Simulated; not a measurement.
# Zr4Li2Cl10Mg4Ni4Ge4, a composed functional: a self-consistent calculation at fixed positions

Program: an electronic-structure code (development build), plane waves with its own PAW datasets. The cell is a stack of two films. It was generated, and needn't be a real material.

## Input

Lengths are in Å, energies in eV and positions fractional. Keys for the starting density, mixing and convergence are left out.

```yaml
crystal:
  lattice:
    - [6.936353, 0.264524, -0.061046]
    - [0.255867, 6.462955, -0.08809]
    - [-0.107485, -0.169825, 12.350541]
  atoms:
    - { symbol: Zr, position: [0.45862, 0.481531, 0.384572] }
    - { symbol: Zr, position: [0.961033, 0.977858, 0.556334] }
    - { symbol: Zr, position: [0.544698, 0.520076, 0.070476] }
    - { symbol: Zr, position: [0.880606, 0.005281, 0.225001] }
    - { symbol: Li, position: [0.330106, 0.074336, 0.20011] }
    - { symbol: Li, position: [0.052766, 0.55779, 0.15678] }
    - { symbol: Cl, position: [0.48331, 0.941147, 0.579333] }
    - { symbol: Cl, position: [0.97044, 0.455386, 0.375802] }
    - { symbol: Cl, position: [0.083043, 0.210429, 0.091977] }
    - { symbol: Cl, position: [0.832267, 0.721848, 0.057507] }
    - { symbol: Cl, position: [0.660107, 0.21913, 0.582059] }
    - { symbol: Cl, position: [0.310265, 0.685042, 0.579352] }
    - { symbol: Cl, position: [0.129655, 0.136863, 0.385474] }
    - { symbol: Cl, position: [0.808104, 0.731459, 0.40504] }
    - { symbol: Cl, position: [0.281768, 0.670867, 0.216104] }
    - { symbol: Cl, position: [0.578694, 0.230914, 0.252275] }
    - { symbol: Mg, position: [0.604855, 0.26821, 0.868109] }
    - { symbol: Mg, position: [0.098184, 0.822797, 0.757981] }
    - { symbol: Mg, position: [0.726978, 0.79624, 0.87433] }
    - { symbol: Mg, position: [0.243943, 0.286352, 0.736634] }
    - { symbol: Ni, position: [0.371021, 0.627878, 0.88993] }
    - { symbol: Ni, position: [0.870721, 0.419813, 0.73967] }
    - { symbol: Ni, position: [0.968691, 0.119789, 0.885913] }
    - { symbol: Ni, position: [0.47255, 0.927845, 0.731524] }
    - { symbol: Ge, position: [0.014369, 0.483102, 0.888705] }
    - { symbol: Ge, position: [0.539162, 0.560555, 0.747473] }
    - { symbol: Ge, position: [0.315808, 0.982288, 0.90608] }
    - { symbol: Ge, position: [0.818782, 0.100669, 0.737443] }
kpoints:
  mp_grid: { grid: [3, 3, 2], shift: [0.5, 0.5, 0.5] }
magnetization:
  spin_polarized: false
scf:
  occupations: { method: fermi_dirac }
  lower_state_search: "off"
hamiltonian:
  pseudopotentials: { kind: paw }
  xc: { exchange: r2scan, correlation: pbe }
basis:
  ecutwfc: 500
```

## Result

- Free energy: -76318.3523 eV per cell, -2725.6554 eV per atom (its zero depends on the PAW datasets)
- Energy extrapolated to zero smearing: -76318.0381 eV per cell
- Valence electrons: 292
- k-points at the start of the run: 9
- Spin: not polarised

Electrons near each atom are the smooth valence density's integral over a sphere (radii in Å: Zr 1.40, Li 1.40, Cl 1.28, Mg 1.40, Ni 1.38, Ge 1.40). The spheres may overlap, only waves up to 11 Å⁻¹ are summed, and the values aren't ionic charges.

| Atom | Electrons |
|---|---|
| Zr 1 | 9.92 |
| Zr 2 | 10.01 |
| Zr 3 | 9.91 |
| Zr 4 | 9.95 |
| Li 5 | 2.92 |
| Li 6 | 3.57 |
| Cl 7 | 6.83 |
| Cl 8 | 6.49 |
| Cl 9 | 6.31 |
| Cl 10 | 6.40 |
| Cl 11 | 6.45 |
| Cl 12 | 6.41 |
| Cl 13 | 6.36 |
| Cl 14 | 6.43 |
| Cl 15 | 6.38 |
| Cl 16 | 6.47 |
| Mg 17 | 9.30 |
| Mg 18 | 9.22 |
| Mg 19 | 9.17 |
| Mg 20 | 8.92 |
| Ni 21 | 17.97 |
| Ni 22 | 18.10 |
| Ni 23 | 17.96 |
| Ni 24 | 18.41 |
| Ge 25 | 13.20 |
| Ge 26 | 13.38 |
| Ge 27 | 13.06 |
| Ge 28 | 13.91 |

Long-wave Fourier components of the smooth valence density, as its integral over the cell times exp(-iG·r), in electrons:

| h k l | d, Å | Re | Im |
|---|---|---|---|
| 0 0 1 | 12.346 | 32.9 | 88.0 |
| 1 0 0 | 6.920 | 1.22 | 9.46 |
| 0 1 0 | 6.447 | 3.01 | -2.12 |
| 0 0 2 | 6.173 | -53.7 | 45.9 |
| 1 0 -1 | 6.078 | 9.82 | 0.32 |
| 1 0 1 | 5.996 | -2.12 | -13.2 |
| 0 1 -1 | 5.777 | -10.5 | -7.95 |
| 0 1 1 | 5.654 | -10.7 | 13.4 |
| 1 1 0 | 4.910 | 36.0 | -26.1 |
| 1 0 -2 | 4.643 | -4.97 | -20.5 |
| 1 1 -1 | 4.612 | -27.7 | -20.7 |
| 1 0 2 | 4.570 | 12.8 | -2.51 |
| 1 -1 0 | 4.545 | 0.37 | 29.3 |
| 0 1 -2 | 4.519 | -6.03 | 27.1 |

This state isn't known to be the ground state.
